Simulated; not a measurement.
# F4K2Ti, PBEsol +U with spin-orbit coupling: a self-consistent calculation at fixed positions

Program: an electronic-structure code (development build), plane waves with its own PAW datasets. The cell is a known structure type with other elements put in, at an estimated volume. It was generated, and needn't be a real material.

## Input

Lengths are in Å, energies in eV and positions fractional. Keys for the starting density, mixing and convergence are left out.

```yaml
crystal:
  lattice:
    - [0.0, 4.228597, 0.0]
    - [4.228597, 0.0, 0.0]
    - [2.114299, 2.114299, -6.490239]
  atoms:
    - { symbol: F, position: [0.0, 0.5, 0.0] }
    - { symbol: F, position: [0.5, 0.0, 0.0] }
    - { symbol: K, position: [0.3569, 0.3569, 0.2862] }
    - { symbol: K, position: [0.6431, 0.6431, 0.7138] }
    - { symbol: Ti, position: [0.0, 0.0, 0.0], spin: 1, spin_axis: [0.29588, 0.29588, -0.90825] }
    - { symbol: F, position: [0.1523, 0.1523, 0.6954] }
    - { symbol: F, position: [0.8477, 0.8477, 0.3046] }
kpoints:
  mp_grid: { grid: [5, 5, 3], shift: [0.0, 0.0, 0.0] }
magnetization:
  noncollinear: true
  spin_orbit: true
scf:
  occupations: { method: fermi_dirac, width: 0.1013 }
hamiltonian:
  pseudopotentials: { kind: paw_fr }
  xc: pbesol
  hubbard:
    projectors: all-electron-ortho-atomic
    sites: [{ species: Ti, l: d, u: 3.11, j: 0.86 }]
basis:
  ecutwfc: 420
```

## Result

- Free energy: -8715.1973 eV per cell, -1245.0282 eV per atom (its zero depends on the PAW datasets)
- Energy extrapolated to zero smearing: -8715.1927 eV per cell
- Valence electrons: 58
- k-points at the start of the run: 24
- Spin: spinor wavefunctions
- Total spin moment of the cell: about (1.0, 1.0, -0.5) μB

Electrons near each atom are the smooth valence density's integral over a sphere (radii in Å: F 0.96, K 1.40, Ti 1.40). The spheres may overlap, only waves up to 11 Å⁻¹ are summed, and the values aren't ionic charges. The spin moments are the program's own, under a smooth weight round each atom that overlaps its neighbours', so an atom can show some of a neighbour's spin and they needn't add up to the total.

| Atom | Electrons | Spin moment (x, y, z), μB |
|---|---|---|
| F 1 | 6.73 | 0.06, 0.10, -0.04 |
| F 2 | 6.73 | 0.10, 0.06, -0.04 |
| K 3 | 7.83 | 0.00, 0.00, 0.00 |
| K 4 | 7.83 | 0.00, 0.00, 0.00 |
| Ti 5 | 11.38 | 0.72, 0.72, -0.35 |
| F 6 | 6.71 | 0.04, 0.04, -0.02 |
| F 7 | 6.71 | 0.04, 0.04, -0.02 |

Eigenvalues of the Hubbard occupation matrices (spin and orbital together):

- Ti 5 3d: 0.04 0.05 0.06 0.07 0.10 0.10 0.13 0.14 0.98 0.99

Long-wave Fourier components of the smooth valence density, as its integral over the cell times exp(-iG·r), in electrons:

| h k l | d, Å | Re | Im |
|---|---|---|---|
| 0 0 1 | 6.490 | 16.0 | 0.00 |
| 0 1 1 | 4.021 | 8.22 | 0.00 |
| 1 0 1 | 4.021 | 8.22 | 0.00 |
| 0 1 0 | 4.021 | 8.21 | 0.00 |
| 1 0 0 | 4.021 | 8.21 | 0.00 |
| 0 0 2 | 3.245 | 0.62 | 0.00 |
| 0 1 2 | 3.024 | 5.91 | 0.00 |
| 1 0 2 | 3.024 | 5.91 | 0.00 |
| 0 1 -1 | 3.024 | 5.86 | 0.00 |
| 1 0 -1 | 3.024 | 5.86 | 0.00 |
| 1 -1 0 | 2.990 | 17.5 | 0.00 |
| 1 1 1 | 2.990 | 17.5 | 0.00 |
| 1 1 2 | 2.716 | -9.18 | 0.00 |
| 1 -1 1 | 2.716 | -9.22 | 0.00 |

This state isn't known to be the ground state.
